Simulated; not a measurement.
# O, PBE: a self-consistent calculation at fixed positions

Program: an electronic-structure code (development build), plane waves with its own PAW datasets. The system is an isolated atom, molecule or cluster in a periodic box.

## Input

Lengths are in Å, energies in eV and positions fractional. Keys for the starting density, mixing and convergence are left out.

```yaml
crystal:
  lattice:
    - [10.811436, 0.0, 0.0]
    - [0.0, 8.938932, 0.0]
    - [0.0, 0.0, 10.705307]
  atoms:
    - { symbol: O, position: [0.456026, 0.33626, 0.724359] }
kpoints:
  mp_grid: { grid: [1, 1, 1], shift: [0.0, 0.0, 0.0] }
magnetization:
  spin_polarized: false
scf:
  occupations: { method: fermi_dirac }
  lower_state_search: "off"
hamiltonian:
  pseudopotentials: { kind: paw }
  xc: pbe
basis:
  ecutwfc: 420
```

## Result

- Free energy: -560.3390 eV per cell, -560.3390 eV per atom (its zero depends on the PAW datasets)
- Energy extrapolated to zero smearing: -560.1481 eV per cell
- Valence electrons: 6
- k-points at the start of the run: 1
- Spin: not polarised

Electrons near each atom are the smooth valence density's integral over a sphere (radii in Å: O 0.95). The spheres may overlap, only waves up to 11 Å⁻¹ are summed, and the values aren't ionic charges.

| Atom | Electrons |
|---|---|
| O 1 | 5.00 |

Long-wave Fourier components of the smooth valence density, as its integral over the cell times exp(-iG·r), in electrons:

| h k l | d, Å | Re | Im |
|---|---|---|---|
| 1 0 0 | 10.811 | -5.60 | -1.59 |
| 0 0 1 | 10.705 | -0.93 | 5.74 |
| 0 1 0 | 8.939 | -2.96 | -4.92 |
| 1 0 1 | 7.607 | 2.39 | -5.11 |
| 1 0 -1 | 7.607 | -0.65 | 5.61 |
| 1 1 0 | 6.889 | 1.46 | 5.38 |
| 1 -1 0 | 6.889 | 4.07 | -3.81 |
| 0 1 1 | 6.862 | 5.17 | -2.07 |
| 0 1 -1 | 6.862 | -4.25 | 3.60 |
| 1 1 1 | 5.793 | -5.38 | 0.56 |
| 1 1 -1 | 5.793 | 4.92 | -2.24 |
| 1 -1 1 | 5.793 | 3.01 | 4.49 |
| 1 -1 -1 | 5.793 | -4.28 | -3.30 |
| 2 0 0 | 5.406 | 4.53 | 2.80 |

This state isn't known to be the ground state.
